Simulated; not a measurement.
# SrSe, r2SCAN: a self-consistent calculation at fixed positions

Program: an electronic-structure code (development build), plane waves with its own PAW datasets. The cell is a known structure type with other elements put in, then strained and with its atoms displaced. It was generated, and needn't be a real material.

## Input

Lengths are in Å, energies in eV and positions fractional. Keys for the starting density, mixing and convergence are left out.

```yaml
crystal:
  lattice:
    - [-0.061031, 3.168293, 3.185425]
    - [3.249119, -0.012949, 3.137342]
    - [3.231106, 3.102197, 0.005064]
  atoms:
    - { symbol: Sr, position: [0.925689, 0.960392, 0.019065] }
    - { symbol: Se, position: [0.541402, 0.432231, 0.516342] }
kpoints:
  mp_grid: { grid: [5, 5, 5], shift: [0.5, 0.0, 0.0] }
magnetization:
  spin_polarized: false
scf:
  occupations: { method: fermi_dirac, width: 0.0249 }
  lower_state_search: "off"
hamiltonian:
  pseudopotentials: { kind: paw }
  xc: r2scan
basis:
  ecutwfc: 500
```

## Result

- Free energy: -9037.6415 eV per cell, -4518.8208 eV per atom (its zero depends on the PAW datasets)
- Energy extrapolated to zero smearing: -9037.6415 eV per cell
- Valence electrons: 26
- k-points at the start of the run: 63
- Spin: not polarised

Electrons near each atom are the smooth valence density's integral over a sphere (radii in Å: Sr 1.40, Se 1.40). The spheres may overlap, only waves up to 11 Å⁻¹ are summed, and the values aren't ionic charges.

| Atom | Electrons |
|---|---|
| Sr 1 | 8.02 |
| Se 2 | 15.14 |

Long-wave Fourier components of the smooth valence density, as the integral over the cell of the density times exp(-iG·r), in electrons:

| h k l | d, Å | Re | Im |
|---|---|---|---|
| 1 0 0 | 3.749 | -6.92 | 5.85 |
| 0 1 0 | 3.674 | -5.76 | -3.72 |
| 1 1 1 | 3.657 | -7.63 | 2.42 |
| 0 0 1 | 3.647 | -6.66 | 0.58 |
| 0 1 1 | 3.270 | 16.1 | 4.35 |
| 1 1 0 | 3.158 | 14.9 | 5.06 |
| 1 0 1 | 3.141 | 15.1 | -2.39 |
| 1 -1 0 | 2.293 | 9.86 | -4.92 |
| 1 0 -1 | 2.287 | 11.3 | 0.34 |
| 1 2 1 | 2.257 | 9.68 | 6.34 |
| 2 1 1 | 2.246 | 9.93 | 0.92 |
| 1 1 2 | 2.238 | 11.3 | 1.01 |
| 0 1 -1 | 2.209 | 10.0 | 5.32 |
| 1 -1 -1 | 1.982 | -4.18 | 4.99 |

This state isn't known to be the ground state.
